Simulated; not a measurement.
# Co2O5Cl2Sr3, a composed functional: a self-consistent calculation at fixed positions

Program: an electronic-structure code (development build), plane waves with its own PAW datasets. The cell is a known structure type with other elements put in, at an estimated volume. It was generated, and needn't be a real material.

## Input

Lengths are in Å, energies in eV and positions fractional. Keys for the starting density, mixing and convergence are left out.

```yaml
crystal:
  lattice:
    - [0.0, 3.79889001, 0.0]
    - [3.79889001, 0.0, 0.0]
    - [1.89944451, 1.89944451, -12.01707223]
  atoms:
    - { symbol: Co, position: [0.92295, 0.92295, 0.1541] }
    - { symbol: Co, position: [0.07705, 0.07705, 0.8459] }
    - { symbol: O, position: [0.0, 0.0, 0.0] }
    - { symbol: O, position: [0.41182, 0.91182, 0.17636] }
    - { symbol: O, position: [0.91182, 0.41182, 0.17636] }
    - { symbol: O, position: [0.58818, 0.08818, 0.82364] }
    - { symbol: O, position: [0.08818, 0.58818, 0.82364] }
    - { symbol: Cl, position: [0.79525, 0.79525, 0.4095] }
    - { symbol: Cl, position: [0.20475, 0.20475, 0.5905] }
    - { symbol: Sr, position: [0.5, 0.5, 0.0] }
    - { symbol: Sr, position: [0.34453, 0.34453, 0.31094] }
    - { symbol: Sr, position: [0.65547, 0.65547, 0.68906] }
kpoints:
  mp_grid: { grid: [5, 5, 2], shift: [0.5, 0.5, 0.5] }
magnetization:
  spin_polarized: false
scf:
  occupations: { method: gaussian, width: 0.025 }
  lower_state_search: "off"
hamiltonian:
  pseudopotentials: { kind: paw }
  xc: { exchange: { rpbe: 0.14, pbe: 0.86 }, correlation: lyp }
basis:
  ecutwfc: 420
```

## Result

- Free energy: -25903.7758 eV per cell, -2158.6480 eV per atom (its zero depends on the PAW datasets)
- Energy extrapolated to zero smearing: -25903.7717 eV per cell
- Valence electrons: 108
- k-points at the start of the run: 15
- Spin: not polarised

Electrons near each atom are the smooth valence density's integral over a sphere (radii in Å: Co 1.39, O 0.95, Cl 1.28, Sr 1.40). The spheres may overlap, only waves up to 11 Å⁻¹ are summed, and the values aren't ionic charges.

| Atom | Electrons |
|---|---|
| Co 1 | 17.58 |
| Co 2 | 17.58 |
| O 3 | 5.71 |
| O 4 | 5.70 |
| O 5 | 5.70 |
| O 6 | 5.70 |
| O 7 | 5.70 |
| Cl 8 | 6.31 |
| Cl 9 | 6.31 |
| Sr 10 | 8.07 |
| Sr 11 | 8.17 |
| Sr 12 | 8.17 |

Long-wave Fourier components of the smooth valence density, as its integral over the cell times exp(-iG·r), in electrons:

| h k l | d, Å | Re | Im |
|---|---|---|---|
| 0 0 1 | 12.017 | 26.3 | 0.00 |
| 0 0 2 | 6.008 | -17.6 | 0.00 |
| 0 0 3 | 4.006 | -23.8 | 0.00 |
| 0 1 0 | 3.752 | 19.4 | 0.00 |
| 0 1 1 | 3.752 | 19.4 | 0.00 |
| 1 0 0 | 3.752 | 19.4 | 0.00 |
| 1 0 1 | 3.752 | 19.4 | 0.00 |
| 0 1 2 | 3.433 | 6.86 | 0.00 |
| 1 0 2 | 3.433 | 6.86 | 0.00 |
| 0 1 -1 | 3.433 | 6.86 | 0.00 |
| 1 0 -1 | 3.433 | 6.86 | 0.00 |
| 0 0 4 | 3.004 | -18.6 | 0.00 |
| 0 1 3 | 2.981 | -13.2 | 0.00 |
| 1 0 3 | 2.981 | -13.2 | 0.00 |

This state isn't known to be the ground state.
